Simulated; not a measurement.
# LuFe2O3, r2SCAN +U: a self-consistent calculation at fixed positions

Program: an electronic-structure code (development build), plane waves with its own PAW datasets. The cell is a crystal's, with a point defect. It was generated, and needn't be a real material.

## Input

Lengths are in Å, energies in eV and positions fractional. Keys for the starting density, mixing and convergence are left out.

```yaml
crystal:
  lattice:
    - [3.420988, -0.002617, -0.036799]
    - [-1.71276, 2.987688, 0.019819]
    - [-0.088616, -1.986902, 8.475372]
  atoms:
    - { symbol: Lu, position: [0.024667, 0.980113, 0.996905] }
    - { symbol: Fe, position: [0.189752, 0.423153, 0.608117], spin: 4.0 }
    - { symbol: Fe, position: [0.799717, 0.621917, 0.365902], spin: 4.0 }
    - { symbol: O, position: [0.874825, 0.692991, 0.602119] }
    - { symbol: O, position: [0.376384, 0.593146, 0.88499] }
    - { symbol: O, position: [0.732781, 0.41568, 0.111757] }
kpoints:
  mp_grid: { grid: [6, 6, 2], shift: [0.5, 0.5, 0.5] }
magnetization:
  spin_polarized: true
scf:
  occupations: { method: cold, width: 0.0243 }
hamiltonian:
  pseudopotentials: { kind: paw }
  xc: r2scan
  hubbard:
    projectors: all-electron-ortho-atomic
    sites: [{ species: Fe, l: d, u_eff: 3.69 }]
    double_counting: amf
basis:
  ecutwfc: 500
```

## Result

- Free energy: -25427.3612 eV per cell, -4237.8935 eV per atom (its zero depends on the PAW datasets)
- Energy extrapolated to zero smearing: -25427.3612 eV per cell
- Valence electrons: 75
- k-points at the start of the run: 36
- Spin: collinear
- Total spin moment of the cell: about 5.0 μB

Electrons near each atom are the smooth valence density's integral over a sphere (radii in Å: Lu 1.40, Fe 1.40, O 0.95). The spheres may overlap, only waves up to 11 Å⁻¹ are summed, and the values aren't ionic charges. The spin moments are the program's own, from other spheres that don't overlap.

| Atom | Electrons | Spin moment, μB |
|---|---|---|
| Lu 1 | 23.24 | 0.00 |
| Fe 2 | 15.79 | 1.72 |
| Fe 3 | 15.08 | 2.02 |
| O 4 | 5.80 | 0.17 |
| O 5 | 5.77 | -0.01 |
| O 6 | 5.75 | 0.07 |

Long-wave Fourier components of the smooth valence density, as its integral over the cell times exp(-iG·r), in electrons:

| h k l | d, Å | Re | Im |
|---|---|---|---|
| 0 0 1 | 8.475 | 5.90 | 2.26 |
| 0 0 2 | 4.237 | 24.5 | -3.84 |
| 0 1 -1 | 2.966 | 22.2 | -1.34 |
| 1 -1 0 | 2.957 | 23.4 | -7.23 |
| 1 0 0 | 2.940 | 23.8 | 1.98 |
| 0 1 0 | 2.908 | -10.2 | 8.97 |
| 1 0 -1 | 2.900 | -11.5 | -3.46 |
| 1 -1 1 | 2.880 | -7.46 | -3.00 |
| 0 0 3 | 2.825 | 27.2 | 8.15 |
| 1 -1 -1 | 2.711 | 26.3 | -3.49 |
| 0 1 -2 | 2.702 | 26.3 | -2.55 |
| 1 0 1 | 2.670 | 22.2 | -2.48 |
| 1 0 -2 | 2.583 | 25.8 | 0.72 |
| 0 1 1 | 2.576 | 26.7 | -2.69 |

A later search on this cell and these settings reached a state 155 meV per atom lower, so the state above isn't the ground state.
